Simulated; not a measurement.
# Si2H10B4, PBE: a self-consistent calculation at fixed positions

Program: an electronic-structure code (development build), plane waves with its own PAW datasets. The cell is a known structure type with other elements put in, then strained and with its atoms displaced. It was generated, and needn't be a real material.

## Input

Lengths are in Å, energies in eV and positions fractional. Keys for the starting density, mixing and convergence are left out.

```yaml
crystal:
  lattice:
    - [-0.004387, 4.833546, 0.06277]
    - [4.905887, -0.004387, -0.021533]
    - [2.470503, 2.356998, -4.470549]
  atoms:
    - { symbol: Si, position: [0.257706, 0.258464, 0.492666] }
    - { symbol: Si, position: [0.738676, 0.731444, 0.518432] }
    - { symbol: H, position: [0.811881, 0.298858, 0.709465] }
    - { symbol: H, position: [0.301672, 0.468433, 0.719288] }
    - { symbol: H, position: [0.481124, 0.00207, 0.710409] }
    - { symbol: H, position: [0.970919, 0.809927, 0.717667] }
    - { symbol: H, position: [0.689308, 0.507848, 0.299378] }
    - { symbol: H, position: [0.201839, 0.693556, 0.291883] }
    - { symbol: H, position: [0.012275, 0.204582, 0.274143] }
    - { symbol: H, position: [0.495313, 0.013506, 0.287438] }
    - { symbol: H, position: [0.986953, 0.005186, 0.003473] }
    - { symbol: H, position: [0.511276, 0.497213, 0.995133] }
    - { symbol: B, position: [0.880516, 0.370489, 0.99445] }
    - { symbol: B, position: [0.368439, 0.126492, 0.006772] }
    - { symbol: B, position: [0.116086, 0.627512, 0.995843] }
    - { symbol: B, position: [0.618649, 0.866355, 0.995584] }
kpoints:
  mp_grid: { grid: [4, 4, 4], shift: [0.5, 0.0, 0.0] }
magnetization:
  spin_polarized: false
scf:
  occupations: { method: fermi_dirac }
  lower_state_search: "off"
hamiltonian:
  pseudopotentials: { kind: paw }
  xc: pbe
basis:
  ecutwfc: 420
```

## Result

- Free energy: -2034.4801 eV per cell, -127.1550 eV per atom (its zero depends on the PAW datasets)
- Energy extrapolated to zero smearing: -2034.4255 eV per cell
- Valence electrons: 30
- k-points at the start of the run: 32
- Spin: not polarised

Electrons near each atom are the smooth valence density's integral over a sphere (radii in Å: Si 1.40, H 0.66, B 1.15). The spheres may overlap, only waves up to 11 Å⁻¹ are summed, and the values aren't ionic charges.

| Atom | Electrons |
|---|---|
| Si 1 | 3.10 |
| Si 2 | 3.04 |
| H 3 | 0.58 |
| H 4 | 0.59 |
| H 5 | 0.58 |
| H 6 | 0.58 |
| H 7 | 0.58 |
| H 8 | 0.57 |
| H 9 | 0.57 |
| H 10 | 0.57 |
| H 11 | 0.57 |
| H 12 | 0.58 |
| B 13 | 2.58 |
| B 14 | 2.53 |
| B 15 | 2.54 |
| B 16 | 2.52 |

Long-wave Fourier components of the smooth valence density, as its integral over the cell times exp(-iG·r), in electrons:

| h k l | d, Å | Re | Im |
|---|---|---|---|
| 0 0 1 | 4.490 | 3.87 | 0.27 |
| 0 1 1 | 4.321 | 0.06 | -0.04 |
| 1 0 0 | 4.302 | -0.14 | -0.04 |
| 0 1 0 | 4.289 | -0.37 | -0.24 |
| 1 0 1 | 4.210 | -0.09 | 0.14 |
| 1 -1 0 | 3.446 | -0.42 | -0.12 |
| 1 1 1 | 3.440 | -0.82 | -0.27 |
| 1 -1 -1 | 2.766 | -2.11 | 0.00 |
| 1 1 0 | 2.747 | -2.32 | -0.23 |
| 1 1 2 | 2.715 | -2.11 | 0.01 |
| 1 -1 1 | 2.702 | -2.02 | 0.28 |
| 1 0 -1 | 2.575 | 0.46 | -0.08 |
| 0 1 2 | 2.565 | -0.28 | -0.19 |
| 0 1 -1 | 2.545 | 0.16 | 0.03 |

This state isn't known to be the ground state.
